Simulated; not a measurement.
# Bi2I6, a composed functional: a self-consistent calculation at fixed positions

Program: an electronic-structure code (development build), plane waves with its own PAW datasets. The cell is strained, with displaced atoms. It was generated, and needn't be a real material.

## Input

Lengths are in Å, energies in eV and positions fractional. Keys for the starting density, mixing and convergence are left out.

```yaml
crystal:
  lattice:
    - [3.637489, 6.437763, 0.021659]
    - [-3.676492, 6.460281, 0.056471]
    - [-0.018986, -4.257901, 6.812075]
  atoms:
    - { symbol: Bi, position: [0.190581, 0.146837, 0.54631] }
    - { symbol: Bi, position: [0.835003, 0.806399, 0.494401] }
    - { symbol: I, position: [0.491794, 0.048281, 0.275822] }
    - { symbol: I, position: [0.73836, 0.402771, 0.203473] }
    - { symbol: I, position: [0.092591, 0.697614, 0.23085] }
    - { symbol: I, position: [0.630681, 0.920895, 0.80862] }
    - { symbol: I, position: [0.287333, 0.5182, 0.73255] }
    - { symbol: I, position: [0.902912, 0.279571, 0.749542] }
kpoints:
  mp_grid: { grid: [3, 3, 3], shift: [0.0, 0.0, 0.5] }
magnetization:
  spin_polarized: false
scf:
  occupations: { method: cold, width: 0.0658 }
  lower_state_search: "off"
hamiltonian:
  pseudopotentials: { kind: paw }
  xc: { exchange: { rpw86: 0.52, pbe: 0.48 }, correlation: vwn5 }
basis:
  ecutwfc: 420
```

## Result

- Free energy: -70692.7334 eV per cell, -8836.5917 eV per atom (its zero depends on the PAW datasets)
- Energy extrapolated to zero smearing: -70692.7334 eV per cell
- Valence electrons: 132
- k-points at the start of the run: 14
- Spin: not polarised

Electrons near each atom are the smooth valence density's integral over a sphere (radii in Å: Bi 1.40, I 1.40). The spheres may overlap, only waves up to 11 Å⁻¹ are summed, and the values aren't ionic charges.

| Atom | Electrons |
|---|---|
| Bi 1 | 12.73 |
| Bi 2 | 12.76 |
| I 3 | 15.22 |
| I 4 | 15.09 |
| I 5 | 15.12 |
| I 6 | 15.12 |
| I 7 | 15.19 |
| I 8 | 15.14 |

Long-wave Fourier components of the smooth valence density, as the integral over the cell of the density times exp(-iG·r), in electrons:

| h k l | d, Å | Re | Im |
|---|---|---|---|
| 0 0 1 | 6.838 | -17.6 | 2.91 |
| 1 1 -1 | 6.131 | 8.26 | 0.59 |
| 0 1 0 | 6.115 | 4.46 | -2.91 |
| 1 0 0 | 6.058 | 5.90 | 9.83 |
| 1 1 0 | 5.489 | -17.6 | 10.4 |
| 1 0 -1 | 5.402 | -14.3 | 5.31 |
| 0 1 -1 | 5.382 | -21.3 | 0.97 |
| 0 1 1 | 4.024 | -0.14 | -0.44 |
| 1 1 -2 | 3.990 | -0.41 | 6.33 |
| 1 0 1 | 3.984 | -4.38 | 10.8 |
| 1 2 -1 | 3.716 | -12.5 | 1.61 |
| 2 1 -1 | 3.696 | -14.9 | 6.46 |
| 1 -1 0 | 3.657 | -18.0 | 5.73 |
| 1 1 1 | 3.481 | 14.0 | -2.83 |

This state isn't known to be the ground state.
